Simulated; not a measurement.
# Si2Y2Sn, r2SCAN: a self-consistent calculation at fixed positions

Program: an electronic-structure code (development build), plane waves with its own PAW datasets. The cell is a known structure type with other elements put in, then strained and with its atoms displaced. It was generated, and needn't be a real material.

## Input

Lengths are in Å, energies in eV and positions fractional. Keys for the starting density, mixing and convergence are left out.

```yaml
crystal:
  lattice:
    - [-0.042763, 0.007024, 4.202375]
    - [4.518303, -2.98876, 2.050467]
    - [4.558324, 2.984627, -2.141938]
  atoms:
    - { symbol: Si, position: [0.747859, 0.732821, 0.279157] }
    - { symbol: Si, position: [0.247696, 0.267345, 0.718465] }
    - { symbol: "Y", position: [0.520813, 0.687507, 0.728298] }
    - { symbol: "Y", position: [0.52422, 0.278862, 0.291535] }
    - { symbol: Sn, position: [0.037037, 0.988428, 0.011515] }
kpoints:
  mp_grid: { grid: [5, 4, 4], shift: [0.5, 0.0, 0.0] }
magnetization:
  spin_polarized: false
scf:
  occupations: { method: fermi_dirac }
  lower_state_search: "off"
hamiltonian:
  pseudopotentials: { kind: paw }
  xc: r2scan
basis:
  ecutwfc: 500
```

## Result

- Free energy: -15039.0329 eV per cell, -3007.8066 eV per atom (its zero depends on the PAW datasets)
- Energy extrapolated to zero smearing: -15039.0101 eV per cell
- Valence electrons: 44
- k-points at the start of the run: 42
- Spin: not polarised

Electrons near each atom are the smooth valence density's integral over a sphere (radii in Å: Si 1.40, Y 1.40, Sn 1.40). The spheres may overlap, only waves up to 11 Å⁻¹ are summed, and the values aren't ionic charges.

| Atom | Electrons |
|---|---|
| Si 1 | 3.41 |
| Si 2 | 3.32 |
| Y 3 | 8.82 |
| Y 4 | 8.83 |
| Sn 5 | 12.44 |

Long-wave Fourier components of the smooth valence density, as its integral over the cell times exp(-iG·r), in electrons:

| h k l | d, Å | Re | Im |
|---|---|---|---|
| 0 1 0 | 4.996 | 6.05 | 0.33 |
| 0 0 1 | 4.992 | 6.99 | -0.62 |
| 0 1 1 | 4.538 | 2.03 | -0.55 |
| 1 0 -1 | 3.843 | 8.44 | -1.80 |
| 1 1 0 | 3.784 | 9.79 | -1.73 |
| 1 0 0 | 3.443 | -3.07 | -0.38 |
| 1 1 -1 | 3.433 | -1.94 | -1.12 |
| 0 1 -1 | 2.990 | 16.2 | 2.96 |
| 1 -1 -1 | 2.766 | 15.4 | -3.29 |
| 1 0 -2 | 2.759 | 16.8 | -0.82 |
| 1 1 1 | 2.721 | 15.4 | -2.49 |
| 1 2 0 | 2.717 | 15.3 | -0.12 |
| 0 2 1 | 2.700 | 13.5 | 1.48 |
| 0 1 2 | 2.698 | 12.7 | -0.66 |

This state isn't known to be the ground state.
